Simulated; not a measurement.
# Ga2SiZn3Ho3, a composed functional: a self-consistent calculation at fixed positions

Program: an electronic-structure code (development build), plane waves with its own PAW datasets. The cell is a known structure type with other elements put in, then strained and with its atoms displaced. It was generated, and needn't be a real material.

## Input

Lengths are in Å, energies in eV and positions fractional. Keys for the starting density, mixing and convergence are left out.

```yaml
crystal:
  lattice:
    - [3.51102, 6.153601, -0.001873]
    - [-3.520256, 6.158933, -0.013109]
    - [0.006859, -0.00528, 4.282162]
  atoms:
    - { symbol: Ga, position: [0.321824, 0.339254, 0.992286] }
    - { symbol: Ga, position: [0.706661, 0.645502, 0.082489] }
    - { symbol: Si, position: [0.978177, 0.991033, 0.541164] }
    - { symbol: Zn, position: [0.202271, 0.744353, 0.997795] }
    - { symbol: Zn, position: [0.739864, 0.984939, 0.980094] }
    - { symbol: Zn, position: [0.012032, 0.217279, 0.989403] }
    - { symbol: Ho, position: [0.548272, 0.447108, 0.466888] }
    - { symbol: Ho, position: [0.446082, 0.974637, 0.437329] }
    - { symbol: Ho, position: [0.993489, 0.574137, 0.478579] }
kpoints:
  mp_grid: { grid: [3, 3, 4], shift: [0.5, 0.0, 0.0] }
magnetization:
  spin_polarized: false
scf:
  occupations: { method: fermi_dirac, width: 0.0228 }
hamiltonian:
  pseudopotentials: { kind: paw }
  xc: { exchange: r2scan, correlation: pbesol }
basis:
  ecutwfc: 500
```

## Result

- Free energy: -52243.6673 eV per cell, -5804.8519 eV per atom (its zero depends on the PAW datasets)
- Energy extrapolated to zero smearing: -52243.5949 eV per cell
- Valence electrons: 129
- k-points at the start of the run: 19
- Spin: not polarised

Electrons near each atom are the smooth valence density's integral over a sphere (radii in Å: Ga 1.40, Si 1.40, Zn 1.40, Ho 1.40). The spheres may overlap, only waves up to 11 Å⁻¹ are summed, and the values aren't ionic charges.

| Atom | Electrons |
|---|---|
| Ga 1 | 12.24 |
| Ga 2 | 12.44 |
| Si 3 | 3.27 |
| Zn 4 | 11.29 |
| Zn 5 | 11.35 |
| Zn 6 | 11.18 |
| Ho 7 | 18.89 |
| Ho 8 | 18.94 |
| Ho 9 | 19.04 |

Long-wave Fourier components of the smooth valence density, as its integral over the cell times exp(-iG·r), in electrons:

| h k l | d, Å | Re | Im |
|---|---|---|---|
| 1 1 0 | 6.156 | -15.1 | 4.02 |
| 0 1 0 | 6.110 | -13.6 | 5.99 |
| 1 0 0 | 6.102 | -8.57 | 0.94 |
| 0 0 1 | 4.282 | 0.04 | -14.2 |
| 1 2 0 | 3.547 | -9.14 | -11.1 |
| 2 1 0 | 3.542 | -0.38 | 0.17 |
| 1 1 -1 | 3.519 | 14.3 | -2.83 |
| 1 -1 0 | 3.516 | -0.91 | -5.68 |
| 0 1 -1 | 3.513 | 6.43 | -8.18 |
| 1 1 1 | 3.511 | 0.58 | 11.1 |
| 1 0 1 | 3.508 | 18.4 | 6.87 |
| 1 0 -1 | 3.503 | 11.8 | -10.1 |
| 0 1 1 | 3.500 | 17.4 | -1.12 |
| 2 2 0 | 3.078 | 14.8 | 3.45 |

This state isn't known to be the ground state.
